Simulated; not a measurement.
# P, revPBE0: a self-consistent calculation at fixed positions

Program: an electronic-structure code (development build), plane waves with its own PAW datasets. The system is an isolated atom, molecule or cluster in a periodic box.

## Input

Lengths are in Å, energies in eV and positions fractional. Keys for the starting density, mixing and convergence are left out.

```yaml
crystal:
  lattice:
    - [9.912532, 0.0, 0.0]
    - [0.0, 9.912532, 0.0]
    - [0.0, 0.0, 9.912532]
  atoms:
    - { symbol: P, position: [0.5, 0.5, 0.5], spin: 2.0 }
kpoints:
  mp_grid: { grid: [1, 1, 1], shift: [0, 0, 0] }
magnetization:
  spin_polarized: true
scf:
  occupations: { method: cold, width: 0.021 }
hamiltonian:
  pseudopotentials: { kind: paw }
  xc: revpbe0
basis:
  ecutwfc: 420
total_charge: 1
```

## Result

- Free energy: -746.6998 eV per cell, -746.6998 eV per atom (its zero depends on the PAW datasets)
- Valence electrons: 4
- Spin: collinear
- Total spin moment of the cell: about 2.0 μB

Electrons near each atom are the smooth valence density's integral over a sphere (radii in Å: P 1.39). The spheres may overlap, only waves up to 11 Å⁻¹ are summed, and the values aren't ionic charges. The spin moments are the program's own, from other spheres that don't overlap.

| Atom | Electrons | Spin moment, μB |
|---|---|---|
| P 1 | 3.27 | 2.00 |

Long-wave Fourier components of the smooth valence density, as its integral over the cell times exp(-iG·r), in electrons:

| h k l | d, Å | Re | Im |
|---|---|---|---|
| 0 0 1 | 9.912 | -3.67 | 0.00 |
| 0 1 0 | 9.912 | -3.67 | 0.00 |
| 1 0 0 | 9.912 | -3.67 | 0.00 |
| 0 1 1 | 7.009 | 3.31 | 0.00 |
| 0 1 -1 | 7.009 | 3.44 | 0.00 |
| 1 0 1 | 7.009 | 3.31 | 0.00 |
| 1 0 -1 | 7.009 | 3.44 | 0.00 |
| 1 1 0 | 7.009 | 3.44 | 0.00 |
| 1 -1 0 | 7.009 | 3.31 | 0.00 |
| 1 1 1 | 5.723 | -3.03 | 0.00 |
| 1 1 -1 | 5.723 | -3.28 | 0.00 |
| 1 -1 1 | 5.723 | -3.03 | 0.00 |
| 1 -1 -1 | 5.723 | -3.03 | 0.00 |
| 0 0 2 | 4.956 | 2.84 | 0.00 |

This state isn't known to be the ground state.
